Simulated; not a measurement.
# MnIr4O8, PBE +U: a self-consistent calculation at fixed positions

Program: an electronic-structure code (development build), plane waves with its own PAW datasets. The cell is a known structure type with other elements put in, at an estimated volume. It was generated, and needn't be a real material.

## Input

Lengths are in Å, energies in eV and positions fractional. Keys for the starting density, mixing and convergence are left out.

```yaml
crystal:
  lattice:
    - [0.0, 0.0, 3.02581493]
    - [4.82712399, -4.82712399, 1.51290746]
    - [4.82712399, 4.82712399, -1.51290746]
  atoms:
    - { symbol: Mn, position: [0.5, 0.0, 0.0] }
    - { symbol: Ir, position: [0.1664, 0.18473, 0.51753] }
    - { symbol: Ir, position: [0.35113, 0.48247, 0.18472] }
    - { symbol: Ir, position: [0.8336, 0.81527, 0.48247] }
    - { symbol: Ir, position: [0.64887, 0.51753, 0.81528] }
    - { symbol: O, position: [0.5451, 0.2951, 0.3853] }
    - { symbol: O, position: [0.8402, 0.6147, 0.2951] }
    - { symbol: O, position: [0.4549, 0.7049, 0.6147] }
    - { symbol: O, position: [0.1598, 0.3853, 0.7049] }
    - { symbol: O, position: [0.7968, 0.0516, 0.6452] }
    - { symbol: O, position: [0.8484, 0.3548, 0.0516] }
    - { symbol: O, position: [0.2032, 0.9484, 0.3548] }
    - { symbol: O, position: [0.1516, 0.6452, 0.9484] }
kpoints:
  mp_grid: { grid: [6, 3, 3], shift: [0.5, 0.5, 0.5] }
magnetization:
  spin_polarized: true
scf:
  occupations: { method: fermi_dirac }
hamiltonian:
  pseudopotentials: { kind: paw }
  xc: pbe
  hubbard:
    projectors: all-electron-ortho-atomic
    sites: [{ species: Mn, l: d, u_eff: 5.93 }]
basis:
  ecutwfc: 420
```

## Result

- Free energy: -56163.6645 eV per cell, -4320.2819 eV per atom (its zero depends on the PAW datasets)
- Energy extrapolated to zero smearing: -56163.5616 eV per cell
- Valence electrons: 131
- k-points at the start of the run: 27
- Spin: collinear
- Total spin moment of the cell: about 5.2 μB

Electrons near each atom are the smooth valence density's integral over a sphere (radii in Å: Mn 1.40, Ir 1.40, O 0.95). The spheres may overlap, only waves up to 11 Å⁻¹ are summed, and the values aren't ionic charges. The spin moments are the program's own, from other spheres that don't overlap.

| Atom | Electrons | Spin moment, μB |
|---|---|---|
| Mn 1 | 13.47 | 4.86 |
| Ir 2 | 17.20 | -0.01 |
| Ir 3 | 17.20 | -0.01 |
| Ir 4 | 17.20 | -0.01 |
| Ir 5 | 17.20 | -0.01 |
| O 6 | 5.93 | -0.01 |
| O 7 | 5.93 | -0.01 |
| O 8 | 5.93 | -0.01 |
| O 9 | 5.93 | -0.01 |
| O 10 | 5.84 | 0.01 |
| O 11 | 5.84 | 0.01 |
| O 12 | 5.84 | 0.01 |
| O 13 | 5.84 | 0.01 |

Eigenvalues of the Hubbard occupation matrices (spin up; spin down):

- Mn 1 3d: 1.00 1.00 1.00 1.00 1.00; 0.01 0.01 0.02 0.02 0.04

Long-wave Fourier components of the smooth valence density, as its integral over the cell times exp(-iG·r), in electrons:

| h k l | d, Å | Re | Im |
|---|---|---|---|
| 0 0 1 | 6.827 | -12.2 | 0.00 |
| 0 1 0 | 6.827 | -12.2 | 0.00 |
| 0 1 1 | 4.827 | -16.7 | 0.00 |
| 0 1 -1 | 4.827 | -16.7 | 0.00 |
| 0 0 2 | 3.413 | 15.7 | 0.00 |
| 0 2 0 | 3.413 | 15.7 | 0.00 |
| 0 1 2 | 3.053 | 23.1 | 0.00 |
| 0 1 -2 | 3.053 | 37.7 | 0.00 |
| 0 2 1 | 3.053 | 37.7 | 0.00 |
| 0 2 -1 | 3.053 | 23.1 | 0.00 |
| 1 0 0 | 2.887 | -7.74 | 0.00 |
| 1 0 -1 | 2.887 | -7.74 | 0.00 |
| 1 1 0 | 2.887 | -7.74 | 0.00 |
| 1 1 -1 | 2.887 | -7.74 | 0.00 |

This state isn't known to be the ground state.
